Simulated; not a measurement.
# CsCd4As3, r2SCAN +U: a self-consistent calculation at fixed positions

Program: an electronic-structure code (development build), plane waves with its own PAW datasets. The cell is strained, with displaced atoms. It was generated, and needn't be a real material.

## Input

Lengths are in Å, energies in eV and positions fractional. Keys for the starting density, mixing and convergence are left out.

```yaml
crystal:
  lattice:
    - [4.569582, -0.025401, 0.02368]
    - [-0.025401, 4.444702, 0.016075]
    - [0.056777, 0.038541, 10.857415]
  atoms:
    - { symbol: Cs, position: [0.999512, 0.001156, 0.509635] }
    - { symbol: Cd, position: [0.015222, 0.495706, 0.158233] }
    - { symbol: Cd, position: [0.49413, 0.992928, 0.141535] }
    - { symbol: Cd, position: [0.02605, 0.498478, 0.848017] }
    - { symbol: Cd, position: [0.514205, 0.977602, 0.832276] }
    - { symbol: As, position: [0.444473, 0.521839, 0.316545] }
    - { symbol: As, position: [0.513014, 0.493316, 0.693492] }
    - { symbol: As, position: [0.017329, 0.000286, 0.987244] }
kpoints:
  mp_grid: { grid: [4, 4, 2], shift: [0.0, 0.5, 0.0] }
magnetization:
  spin_polarized: false
scf:
  occupations: { method: fermi_dirac }
  lower_state_search: "off"
hamiltonian:
  pseudopotentials: { kind: paw }
  xc: r2scan
  hubbard:
    projectors: all-electron-ortho-atomic
    sites: [{ species: Cd, l: d, u_eff: 2.51 }]
basis:
  ecutwfc: 500
```

## Result

- Free energy: -53354.5552 eV per cell, -6669.3194 eV per atom (its zero depends on the PAW datasets)
- Energy extrapolated to zero smearing: -53354.5514 eV per cell
- Valence electrons: 134
- k-points at the start of the run: 16
- Spin: not polarised

Electrons near each atom are the smooth valence density's integral over a sphere (radii in Å: Cs 1.40, Cd 1.40, As 1.40). The spheres may overlap, only waves up to 11 Å⁻¹ are summed, and the values aren't ionic charges.

| Atom | Electrons |
|---|---|
| Cs 1 | 6.69 |
| Cd 2 | 18.69 |
| Cd 3 | 18.67 |
| Cd 4 | 18.75 |
| Cd 5 | 18.76 |
| As 6 | 13.93 |
| As 7 | 14.03 |
| As 8 | 14.18 |

Eigenvalues of the Hubbard occupation matrices (for one spin):

- Cd 2 4d: 1.00 1.00 1.00 1.00 1.00
- Cd 3 4d: 1.00 1.00 1.00 1.00 1.00
- Cd 4 4d: 1.00 1.00 1.00 1.00 1.00
- Cd 5 4d: 1.00 1.00 1.00 1.00 1.00

Long-wave Fourier components of the smooth valence density, as its integral over the cell times exp(-iG·r), in electrons:

| h k l | d, Å | Re | Im |
|---|---|---|---|
| 0 0 1 | 10.857 | 38.7 | 3.34 |
| 0 0 2 | 5.428 | -25.2 | 0.98 |
| 1 0 0 | 4.569 | -6.75 | -8.00 |
| 0 1 0 | 4.444 | -7.28 | 3.53 |
| 1 0 1 | 4.227 | 10.3 | -3.57 |
| 1 0 -1 | 4.196 | 21.2 | -0.45 |
| 0 1 1 | 4.124 | 16.4 | 3.27 |
| 0 1 -1 | 4.103 | 15.7 | -1.78 |
| 0 0 3 | 3.619 | -30.0 | -3.90 |
| 1 0 2 | 3.514 | 32.9 | 4.38 |
| 1 0 -2 | 3.478 | 26.9 | -1.39 |
| 0 1 2 | 3.451 | 27.9 | -3.57 |
| 0 1 -2 | 3.427 | 33.3 | 0.20 |
| 1 -1 0 | 3.204 | -21.8 | 9.96 |

This state isn't known to be the ground state.
